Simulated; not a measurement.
# Yb2Ge2S8K2, PBE: a self-consistent calculation at fixed positions

Program: an electronic-structure code (development build), plane waves with its own PAW datasets. The cell is a known structure type with other elements put in, then strained and with its atoms displaced. It was generated, and needn't be a real material.

## Input

Lengths are in Å, energies in eV and positions fractional. Keys for the starting density, mixing and convergence are left out.

```yaml
crystal:
  lattice:
    - [6.371829, -0.005846, 0.066927]
    - [-0.006003, 6.464119, -0.035737]
    - [-2.537867, -0.041701, 7.977137]
  atoms:
    - { symbol: Yb, position: [0.233345, 0.151876, 0.541097] }
    - { symbol: Yb, position: [0.773457, 0.638702, 0.453284] }
    - { symbol: Ge, position: [0.246589, 0.594863, 0.331829] }
    - { symbol: Ge, position: [0.779505, 0.119483, 0.669102] }
    - { symbol: S, position: [0.994468, 0.882937, 0.290586] }
    - { symbol: S, position: [0.969723, 0.373063, 0.707821] }
    - { symbol: S, position: [0.034956, 0.863576, 0.725674] }
    - { symbol: S, position: [0.981873, 0.358922, 0.267544] }
    - { symbol: S, position: [0.566156, 0.099919, 0.831327] }
    - { symbol: S, position: [0.414928, 0.617161, 0.170532] }
    - { symbol: S, position: [0.560052, 0.035377, 0.435313] }
    - { symbol: S, position: [0.436402, 0.539238, 0.578133] }
    - { symbol: K, position: [0.271901, 0.137652, 0.070305] }
    - { symbol: K, position: [0.737468, 0.613887, 0.925695] }
kpoints:
  mp_grid: { grid: [3, 3, 3], shift: [0.5, 0.5, 0.5] }
magnetization:
  spin_polarized: false
scf:
  occupations: { method: fermi_dirac }
  lower_state_search: "off"
hamiltonian:
  pseudopotentials: { kind: paw }
  xc: pbe
basis:
  ecutwfc: 420
```

## Result

- Free energy: -46485.6134 eV per cell, -3320.4010 eV per atom (its zero depends on the PAW datasets)
- Energy extrapolated to zero smearing: -46485.3501 eV per cell
- Valence electrons: 142
- k-points at the start of the run: 14
- Spin: not polarised

Electrons near each atom are the smooth valence density's integral over a sphere (radii in Å: Yb 1.40, Ge 1.40, S 1.32, K 1.40). The spheres may overlap, only waves up to 11 Å⁻¹ are summed, and the values aren't ionic charges.

| Atom | Electrons |
|---|---|
| Yb 1 | 22.02 |
| Yb 2 | 22.00 |
| Ge 3 | 13.82 |
| Ge 4 | 13.85 |
| S 5 | 5.30 |
| S 6 | 5.63 |
| S 7 | 5.35 |
| S 8 | 5.39 |
| S 9 | 5.39 |
| S 10 | 5.63 |
| S 11 | 5.53 |
| S 12 | 5.53 |
| K 13 | 7.84 |
| K 14 | 7.83 |

Long-wave Fourier components of the smooth valence density, as its integral over the cell times exp(-iG·r), in electrons:

| h k l | d, Å | Re | Im |
|---|---|---|---|
| 0 0 1 | 8.003 | -49.9 | -0.18 |
| 0 1 0 | 6.464 | -2.64 | -3.16 |
| 1 0 0 | 6.092 | 7.89 | -0.31 |
| 1 0 -1 | 5.723 | 10.1 | -0.76 |
| 0 1 -1 | 5.056 | -19.6 | -19.4 |
| 0 1 1 | 5.002 | 21.5 | 21.6 |
| 1 -1 0 | 4.445 | 21.5 | -9.68 |
| 1 1 0 | 4.422 | -21.0 | -11.4 |
| 1 1 -1 | 4.292 | 13.5 | 2.68 |
| 1 0 1 | 4.280 | -22.7 | 0.92 |
| 1 -1 -1 | 4.278 | -17.7 | 6.13 |
| 0 0 2 | 4.002 | 14.8 | 0.64 |
| 1 0 -2 | 3.912 | 3.45 | -0.08 |
| 1 -1 1 | 3.584 | -11.9 | 3.21 |

This state isn't known to be the ground state.
